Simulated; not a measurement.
# Th2O2Te2, PBE: a self-consistent calculation at fixed positions

Program: an electronic-structure code (development build), plane waves with its own PAW datasets. The cell matches entry 9009187 of the Crystallography Open Database, at 1.043 times its volume per atom.

## Input

Lengths are in Å, energies in eV and positions fractional. Keys for the starting density, mixing and convergence are left out.

```yaml
crystal:
  lattice:
    - [4.176182, 0.0, 0.0]
    - [0.0, 4.176182, 0.0]
    - [0.0, 0.0, 7.655658]
  atoms:
    - { symbol: Th, position: [0.0, 0.5, 0.18] }
    - { symbol: Th, position: [0.5, 0.0, 0.82] }
    - { symbol: O, position: [0.0, 0.0, 0.0] }
    - { symbol: O, position: [0.5, 0.5, 0.0] }
    - { symbol: Te, position: [0.0, 0.5, 0.63] }
    - { symbol: Te, position: [0.5, 0.0, 0.37] }
kpoints:
  mp_grid: { grid: [4, 4, 3], shift: [0.0, 0.0, 0.0] }
magnetization:
  spin_polarized: false
scf:
  occupations: { method: fermi_dirac }
  lower_state_search: "off"
hamiltonian:
  pseudopotentials: { kind: paw }
  xc: pbe
basis:
  ecutwfc: 420
```

## Result

- Free energy: -41572.6575 eV per cell, -6928.7762 eV per atom (its zero depends on the PAW datasets)
- Energy extrapolated to zero smearing: -41572.6516 eV per cell
- Valence electrons: 68
- k-points at the start of the run: 12
- Spin: not polarised

Electrons near each atom are the smooth valence density's integral over a sphere (radii in Å: Th 1.40, O 0.95, Te 1.40). The spheres may overlap, only waves up to 11 Å⁻¹ are summed, and the values aren't ionic charges.

| Atom | Electrons |
|---|---|
| Th 1 | 8.46 |
| Th 2 | 8.46 |
| O 3 | 5.66 |
| O 4 | 5.66 |
| Te 5 | 14.24 |
| Te 6 | 14.24 |

Long-wave Fourier components of the smooth valence density, as its integral over the cell times exp(-iG·r), in electrons:

| h k l | d, Å | Re | Im |
|---|---|---|---|
| 0 0 1 | 7.656 | -0.12 | 0.00 |
| 0 0 2 | 3.828 | 1.35 | 0.00 |
| 0 1 1 | 3.666 | 0.00 | -6.38 |
| 0 1 -1 | 3.666 | 0.00 | 6.38 |
| 1 0 1 | 3.666 | 0.00 | 6.38 |
| 1 0 -1 | 3.666 | 0.00 | -6.38 |
| 1 1 0 | 2.953 | -17.0 | 0.00 |
| 1 -1 0 | 2.953 | -17.0 | 0.00 |
| 0 1 2 | 2.822 | 0.00 | 22.9 |
| 0 1 -2 | 2.822 | 0.00 | -22.9 |
| 1 0 2 | 2.822 | 0.00 | -22.9 |
| 1 0 -2 | 2.822 | 0.00 | 22.9 |
| 1 1 1 | 2.755 | 17.7 | 0.00 |
| 1 1 -1 | 2.755 | 17.7 | 0.00 |

This state isn't known to be the ground state.
